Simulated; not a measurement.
# Ru2HoSi2, PBE: a self-consistent calculation at fixed positions

Program: an electronic-structure code (development build), plane waves with its own PAW datasets. The cell is strained, with displaced atoms. It was generated, and needn't be a real material.

## Input

Lengths are in Å, energies in eV and positions fractional. Keys for the starting density, mixing and convergence are left out.

```yaml
crystal:
  lattice:
    - [0.089086, 4.171342, 0.09156]
    - [4.157977, 0.089086, -0.026382]
    - [2.153938, 2.024689, -4.681224]
  atoms:
    - { symbol: Ru, position: [0.687124, 0.244313, 0.534681] }
    - { symbol: Ru, position: [0.275058, 0.789466, 0.501662] }
    - { symbol: Ho, position: [0.00547, 0.98885, 0.021824] }
    - { symbol: Si, position: [0.385679, 0.352058, 0.280827] }
    - { symbol: Si, position: [0.578053, 0.605483, 0.779039] }
kpoints:
  mp_grid: { grid: [5, 5, 4], shift: [0.0, 0.5, 0.5] }
magnetization:
  spin_polarized: false
scf:
  occupations: { method: fermi_dirac }
  lower_state_search: "off"
hamiltonian:
  pseudopotentials: { kind: paw }
  xc: pbe
basis:
  ecutwfc: 420
```

## Result

- Free energy: -24348.3699 eV per cell, -4869.6740 eV per atom (its zero depends on the PAW datasets)
- Energy extrapolated to zero smearing: -24347.9997 eV per cell
- Valence electrons: 61
- k-points at the start of the run: 50
- Spin: not polarised

Electrons near each atom are the smooth valence density's integral over a sphere (radii in Å: Ru 1.40, Ho 1.40, Si 1.40). The spheres may overlap, only waves up to 11 Å⁻¹ are summed, and the values aren't ionic charges.

| Atom | Electrons |
|---|---|
| Ru 1 | 15.60 |
| Ru 2 | 15.62 |
| Ho 3 | 18.97 |
| Si 4 | 4.48 |
| Si 5 | 4.08 |

Long-wave Fourier components of the smooth valence density, as its integral over the cell times exp(-iG·r), in electrons:

| h k l | d, Å | Re | Im |
|---|---|---|---|
| 0 0 1 | 4.710 | -8.67 | 0.59 |
| 1 0 0 | 3.874 | 6.20 | -1.68 |
| 0 1 1 | 3.822 | 12.1 | -0.70 |
| 0 1 0 | 3.782 | 16.3 | 0.39 |
| 1 0 1 | 3.748 | 17.3 | -2.48 |
| 1 1 1 | 3.007 | -2.66 | 0.66 |
| 1 -1 0 | 2.880 | -2.99 | -5.61 |
| 1 0 -1 | 2.563 | 18.6 | 2.86 |
| 1 1 0 | 2.560 | 27.2 | 0.65 |
| 0 1 2 | 2.522 | 11.5 | -2.24 |
| 1 1 2 | 2.510 | 26.5 | -6.14 |
| 1 -1 -1 | 2.503 | 26.6 | 5.63 |
| 0 1 -1 | 2.488 | 8.40 | 2.67 |
| 1 0 2 | 2.455 | 10.8 | -3.63 |

This state isn't known to be the ground state.
